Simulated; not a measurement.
# Pr4Cu4S8, PBE: a self-consistent calculation at fixed positions

Program: an electronic-structure code (development build), plane waves with its own PAW datasets. The cell is strained, with displaced atoms. It was generated, and needn't be a real material.

## Input

Lengths are in Å, energies in eV and positions fractional. Keys for the starting density, mixing and convergence are left out.

```yaml
crystal:
  lattice:
    - [6.408365, -0.016482, 0.07017]
    - [-0.018161, 6.992999, 0.008694]
    - [-0.941023, 0.010777, 6.643762]
  atoms:
    - { symbol: Pr, position: [0.819505, 0.056512, 0.20398] }
    - { symbol: Pr, position: [0.186821, 0.564717, 0.294969] }
    - { symbol: Pr, position: [0.18626, 0.955586, 0.79845] }
    - { symbol: Pr, position: [0.802537, 0.450473, 0.694335] }
    - { symbol: Cu, position: [0.415064, 0.16296, 0.427294] }
    - { symbol: Cu, position: [0.578878, 0.666882, 0.058622] }
    - { symbol: Cu, position: [0.569904, 0.842907, 0.56738] }
    - { symbol: Cu, position: [0.414733, 0.344095, 0.93863] }
    - { symbol: S, position: [0.408861, 0.614362, 0.713146] }
    - { symbol: S, position: [0.577119, 0.11459, 0.770445] }
    - { symbol: S, position: [0.598143, 0.398754, 0.256732] }
    - { symbol: S, position: [0.422093, 0.897514, 0.218611] }
    - { symbol: S, position: [0.090862, 0.221883, 0.50911] }
    - { symbol: S, position: [0.912725, 0.73516, 0.006243] }
    - { symbol: S, position: [0.913254, 0.757245, 0.498697] }
    - { symbol: S, position: [0.08218, 0.27462, 0.013917] }
kpoints:
  mp_grid: { grid: [3, 3, 3], shift: [0.5, 0.5, 0.5] }
magnetization:
  spin_polarized: false
scf:
  occupations: { method: fermi_dirac }
  lower_state_search: "off"
hamiltonian:
  pseudopotentials: { kind: paw }
  xc: pbe
basis:
  ecutwfc: 420
```

## Result

- Free energy: -61474.8210 eV per cell, -3842.1763 eV per atom (its zero depends on the PAW datasets)
- Energy extrapolated to zero smearing: -61473.8769 eV per cell
- Valence electrons: 176
- k-points at the start of the run: 14
- Spin: not polarised

Electrons near each atom are the smooth valence density's integral over a sphere (radii in Å: Pr 1.40, Cu 1.40, S 1.32). The spheres may overlap, only waves up to 11 Å⁻¹ are summed, and the values aren't ionic charges.

| Atom | Electrons |
|---|---|
| Pr 1 | 10.50 |
| Pr 2 | 10.49 |
| Pr 3 | 10.49 |
| Pr 4 | 10.47 |
| Cu 5 | 18.78 |
| Cu 6 | 18.91 |
| Cu 7 | 18.84 |
| Cu 8 | 18.83 |
| S 9 | 5.53 |
| S 10 | 5.51 |
| S 11 | 5.49 |
| S 12 | 5.52 |
| S 13 | 5.52 |
| S 14 | 5.53 |
| S 15 | 5.51 |
| S 16 | 5.51 |

Long-wave Fourier components of the smooth valence density, as its integral over the cell times exp(-iG·r), in electrons:

| h k l | d, Å | Re | Im |
|---|---|---|---|
| 0 1 0 | 6.993 | 0.42 | 0.63 |
| 0 0 1 | 6.654 | 0.76 | -1.00 |
| 1 0 0 | 6.355 | -46.2 | -1.82 |
| 1 0 -1 | 4.925 | -0.35 | 1.72 |
| 0 1 1 | 4.827 | -23.6 | -0.12 |
| 0 1 -1 | 4.814 | -21.9 | 0.35 |
| 1 -1 0 | 4.714 | 20.0 | -0.05 |
| 1 1 0 | 4.692 | -20.0 | -2.07 |
| 1 0 1 | 4.325 | -0.31 | -0.73 |
| 1 -1 -1 | 4.037 | 16.9 | 0.99 |
| 1 1 -1 | 4.016 | 12.2 | 0.87 |
| 1 -1 1 | 3.681 | 39.1 | 2.41 |
| 1 1 1 | 3.675 | 39.2 | 1.37 |
| 0 2 0 | 3.497 | -15.9 | -1.10 |

This state isn't known to be the ground state.
